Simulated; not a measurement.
# AlCu2As, a composed functional: a self-consistent calculation at fixed positions

Program: an electronic-structure code (development build), plane waves with its own PAW datasets. The cell is a known structure type with other elements put in, then strained and with its atoms displaced. It was generated, and needn't be a real material.

## Input

Lengths are in Å, energies in eV and positions fractional. Keys for the starting density, mixing and convergence are left out.

```yaml
crystal:
  lattice:
    - [0.048099, 3.062179, 2.967064]
    - [3.113713, 0.015216, 2.999947]
    - [3.198943, 3.180291, -0.070014]
  atoms:
    - { symbol: Al, position: [0.54086, 0.557037, 0.409527] }
    - { symbol: Cu, position: [0.280741, 0.319998, 0.132103] }
    - { symbol: Cu, position: [0.779953, 0.626332, 0.838692] }
    - { symbol: As, position: [0.967982, 0.021906, 0.029019] }
kpoints:
  mp_grid: { grid: [3, 3, 3], shift: [0, 0, 0] }
magnetization:
  spin_polarized: false
scf:
  occupations: { method: fermi_dirac }
hamiltonian:
  pseudopotentials: { kind: paw }
  xc: { exchange: pbe, correlation: pbe, exx: { coeff: 0.143 } }
basis:
  ecutwfc: 420
```

## Result

The hybrid ran on the mesh above. Its free energy and density were then corrected to a 5×5×5 mesh, by adding the change that a PBE run showed between the two meshes.

- Free energy: -18642.3675 eV per cell, -4660.5919 eV per atom (its zero depends on the PAW datasets)
- Valence electrons: 56
- k-points at the start of the run: 14
- Spin: not polarised

Electrons near each atom are the smooth valence density's integral over a sphere (radii in Å: Al 1.40, Cu 1.40, As 1.40). The spheres may overlap, only waves up to 11 Å⁻¹ are summed, and the values aren't ionic charges.

| Atom | Electrons |
|---|---|
| Al 1 | 2.27 |
| Cu 2 | 18.82 |
| Cu 3 | 19.02 |
| As 4 | 14.35 |

Long-wave Fourier components of the smooth valence density, as its integral over the cell times exp(-iG·r), in electrons:

| h k l | d, Å | Re | Im |
|---|---|---|---|
| 0 0 1 | 3.669 | 29.3 | -0.83 |
| 1 1 1 | 3.558 | 8.94 | -1.33 |
| 0 1 0 | 3.540 | -7.45 | -4.21 |
| 1 0 0 | 3.488 | 9.87 | 2.41 |
| 0 1 1 | 3.130 | -18.3 | -10.8 |
| 1 0 1 | 3.110 | -12.7 | 2.76 |
| 1 1 0 | 3.017 | -13.5 | 0.83 |
| 1 1 2 | 2.255 | 26.5 | 0.69 |
| 0 1 -1 | 2.202 | 15.1 | 0.97 |
| 1 0 -1 | 2.184 | 25.6 | -2.40 |
| 1 -1 0 | 2.161 | 25.7 | -4.45 |
| 1 2 1 | 2.160 | 27.1 | 2.88 |
| 2 1 1 | 2.131 | 31.2 | -2.25 |
| 0 1 2 | 1.914 | -7.00 | -7.97 |

This state isn't known to be the ground state.
